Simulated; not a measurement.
# GdS2Br, PBE: a self-consistent calculation at fixed positions

Program: an electronic-structure code (development build), plane waves with its own PAW datasets. The cell is a known structure type with other elements put in, then strained and with its atoms displaced. It was generated, and needn't be a real material.

## Input

Lengths are in Å, energies in eV and positions fractional. Keys for the starting density, mixing and convergence are left out.

```yaml
crystal:
  lattice:
    - [2.066311, 3.48502, -0.086429]
    - [-2.037495, 3.468383, -0.033261]
    - [-0.10748, -2.445009, 7.332615]
  atoms:
    - { symbol: Gd, position: [0.504275, 0.476548, 0.507012] }
    - { symbol: S, position: [0.279263, 0.217252, 0.731155] }
    - { symbol: S, position: [0.784698, 0.743551, 0.304253] }
    - { symbol: Br, position: [0.020657, 0.935699, 0.976772] }
kpoints:
  mp_grid: { grid: [5, 5, 3], shift: [0.5, 0.5, 0.0] }
magnetization:
  spin_polarized: false
scf:
  occupations: { method: fermi_dirac }
  lower_state_search: "off"
hamiltonian:
  pseudopotentials: { kind: paw }
  xc: pbe
basis:
  ecutwfc: 420
```

## Result

- Free energy: -13915.5310 eV per cell, -3478.8827 eV per atom (its zero depends on the PAW datasets)
- Energy extrapolated to zero smearing: -13915.1301 eV per cell
- Valence electrons: 37
- k-points at the start of the run: 38
- Spin: not polarised

Electrons near each atom are the smooth valence density's integral over a sphere (radii in Å: Gd 1.40, S 1.32, Br 1.40). The spheres may overlap, only waves up to 11 Å⁻¹ are summed, and the values aren't ionic charges.

| Atom | Electrons |
|---|---|
| Gd 1 | 15.79 |
| S 2 | 5.14 |
| S 3 | 5.20 |
| Br 4 | 5.84 |

Long-wave Fourier components of the smooth valence density, as its integral over the cell times exp(-iG·r), in electrons:

| h k l | d, Å | Re | Im |
|---|---|---|---|
| 0 0 1 | 7.288 | -12.4 | 1.80 |
| 0 0 2 | 3.644 | 9.81 | 1.36 |
| 0 1 0 | 3.479 | -7.74 | -0.21 |
| 1 0 0 | 3.477 | -7.99 | -0.15 |
| 1 1 -1 | 3.450 | -7.15 | -1.50 |
| 1 0 -1 | 3.412 | 8.71 | -0.17 |
| 0 1 -1 | 3.347 | 8.51 | 1.60 |
| 1 1 0 | 3.279 | 8.34 | 2.72 |
| 1 1 -2 | 2.979 | 17.6 | 2.81 |
| 0 1 1 | 2.967 | 17.5 | 2.57 |
| 1 0 1 | 2.921 | 17.5 | -2.17 |
| 1 0 -2 | 2.809 | -5.57 | -1.60 |
| 0 1 -2 | 2.736 | -5.47 | -1.43 |
| 1 1 1 | 2.676 | -6.00 | -0.10 |

This state isn't known to be the ground state.
